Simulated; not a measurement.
# SiNiDy2O5, a composed functional: a self-consistent calculation at fixed positions

Program: an electronic-structure code (development build), plane waves with its own PAW datasets. The cell is a known structure type with other elements put in, then strained and with its atoms displaced. It was generated, and needn't be a real material.

## Input

Lengths are in Å, energies in eV and positions fractional. Keys for the starting density, mixing and convergence are left out.

```yaml
crystal:
  lattice:
    - [-0.090222, 5.57943, 0.001951]
    - [3.508686, -0.058925, -0.141528]
    - [1.922143, 2.758335, -5.366052]
  atoms:
    - { symbol: Si, position: [0.978606, 0.947304, 0.994301] }
    - { symbol: Ni, position: [0.48472, 0.526199, 0.005932] }
    - { symbol: Dy, position: [0.69032, 0.206148, 0.594271] }
    - { symbol: Dy, position: [0.306888, 0.804191, 0.397393] }
    - { symbol: O, position: [0.07712, 0.320551, 0.330733] }
    - { symbol: O, position: [0.568074, 0.366862, 0.287915] }
    - { symbol: O, position: [0.891637, 0.662711, 0.731412] }
    - { symbol: O, position: [0.42214, 0.632437, 0.697379] }
    - { symbol: O, position: [0.49458, 0.016364, 0.014072] }
kpoints:
  mp_grid: { grid: [4, 6, 4], shift: [0.0, 0.5, 0.0] }
magnetization:
  spin_polarized: false
scf:
  occupations: { method: fermi_dirac }
  lower_state_search: "off"
hamiltonian:
  pseudopotentials: { kind: paw }
  xc: { exchange: { slater: 0.48, b88: 0.52 }, correlation: lda }
basis:
  ecutwfc: 420
```

## Result

- Free energy: -30402.4007 eV per cell, -3378.0445 eV per atom (its zero depends on the PAW datasets)
- Energy extrapolated to zero smearing: -30401.7534 eV per cell
- Valence electrons: 92
- k-points at the start of the run: 48
- Spin: not polarised

Electrons near each atom are the smooth valence density's integral over a sphere (radii in Å: Si 1.40, Ni 1.38, Dy 1.40, O 0.95). The spheres may overlap, only waves up to 11 Å⁻¹ are summed, and the values aren't ionic charges.

| Atom | Electrons |
|---|---|
| Si 1 | 2.52 |
| Ni 2 | 19.05 |
| Dy 3 | 18.48 |
| Dy 4 | 18.54 |
| O 5 | 5.72 |
| O 6 | 5.75 |
| O 7 | 5.63 |
| O 8 | 5.73 |
| O 9 | 5.94 |

Long-wave Fourier components of the smooth valence density, as its integral over the cell times exp(-iG·r), in electrons:

| h k l | d, Å | Re | Im |
|---|---|---|---|
| 0 0 1 | 5.283 | -9.65 | -1.20 |
| 1 0 1 | 4.935 | -28.4 | 0.82 |
| 1 0 0 | 4.930 | -31.5 | -0.95 |
| 0 1 1 | 3.404 | -11.3 | 3.03 |
| 0 1 0 | 3.244 | -10.8 | 1.64 |
| 1 -1 0 | 3.009 | -12.7 | 1.81 |
| 1 0 2 | 2.980 | 3.83 | 3.20 |
| 1 0 -1 | 2.976 | 4.91 | -1.86 |
| 1 1 1 | 2.921 | -16.0 | -0.26 |
| 2 0 1 | 2.789 | 25.2 | 2.30 |
| 1 -1 -1 | 2.695 | 26.2 | 0.90 |
| 0 0 2 | 2.642 | 11.7 | 0.66 |
| 1 1 2 | 2.633 | 28.4 | -2.97 |
| 0 1 2 | 2.588 | -11.2 | -0.01 |

This state isn't known to be the ground state.
